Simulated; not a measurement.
# Ca2Ir2O6, PBE: a self-consistent calculation at fixed positions

Program: an electronic-structure code (development build), plane waves with its own PAW datasets. The cell matches entry 2241059 of the Crystallography Open Database, at 0.993 times its volume per atom.

## Input

Lengths are in Å, energies in eV and positions fractional. Keys for the starting density, mixing and convergence are left out.

```yaml
crystal:
  lattice:
    - [3.139488, 0.0, 0.0]
    - [1.569744, -4.923347, 0.0]
    - [0.0, 0.0, -7.285396]
  atoms:
    - { symbol: Ca, position: [0.7502, 0.4996, 0.75] }
    - { symbol: Ca, position: [0.2498, 0.5004, 0.25] }
    - { symbol: Ir, position: [0.0, 0.0, 0.0] }
    - { symbol: Ir, position: [0.0, 0.0, 0.5] }
    - { symbol: O, position: [0.0756, 0.8488, 0.75] }
    - { symbol: O, position: [0.9244, 0.1512, 0.25] }
    - { symbol: O, position: [0.3724, 0.2552, 0.5505] }
    - { symbol: O, position: [0.6276, 0.7448, 0.0505] }
    - { symbol: O, position: [0.6276, 0.7448, 0.4495] }
    - { symbol: O, position: [0.3724, 0.2552, 0.9495] }
kpoints:
  mp_grid: { grid: [6, 4, 3], shift: [0.0, 0.5, 0.0] }
magnetization:
  spin_polarized: false
scf:
  occupations: { method: gaussian, width: 0.0747 }
  lower_state_search: "off"
hamiltonian:
  pseudopotentials: { kind: paw }
  xc: pbe
basis:
  ecutwfc: 420
```

## Result

- Free energy: -30910.8309 eV per cell, -3091.0831 eV per atom (its zero depends on the PAW datasets)
- Energy extrapolated to zero smearing: -30910.8168 eV per cell
- Valence electrons: 90
- k-points at the start of the run: 24
- Spin: not polarised

Electrons near each atom are the smooth valence density's integral over a sphere (radii in Å: Ca 1.40, Ir 1.40, O 0.95). The spheres may overlap, only waves up to 11 Å⁻¹ are summed, and the values aren't ionic charges.

| Atom | Electrons |
|---|---|
| Ca 1 | 8.65 |
| Ca 2 | 8.65 |
| Ir 3 | 16.47 |
| Ir 4 | 16.47 |
| O 5 | 5.77 |
| O 6 | 5.77 |
| O 7 | 5.71 |
| O 8 | 5.71 |
| O 9 | 5.71 |
| O 10 | 5.71 |

Long-wave Fourier components of the smooth valence density, as its integral over the cell times exp(-iG·r), in electrons:

| h k l | d, Å | Re | Im |
|---|---|---|---|
| 0 1 0 | 4.923 | 17.2 | 0.00 |
| 0 1 1 | 4.079 | -1.87 | 0.00 |
| 0 1 -1 | 4.079 | 1.87 | 0.00 |
| 0 0 2 | 3.643 | 15.9 | 0.00 |
| 1 0 0 | 2.991 | 15.1 | 0.00 |
| 1 1 0 | 2.991 | 15.1 | 0.00 |
| 0 1 2 | 2.928 | 24.5 | 0.00 |
| 0 1 -2 | 2.928 | 24.5 | 0.00 |
| 1 0 1 | 2.767 | -2.85 | 0.00 |
| 1 0 -1 | 2.767 | 2.85 | 0.00 |
| 1 1 1 | 2.767 | 2.85 | 0.00 |
| 1 1 -1 | 2.767 | -2.85 | 0.00 |
| 0 2 0 | 2.462 | 7.14 | 0.00 |
| 0 2 1 | 2.332 | -7.09 | 0.00 |

This state isn't known to be the ground state.
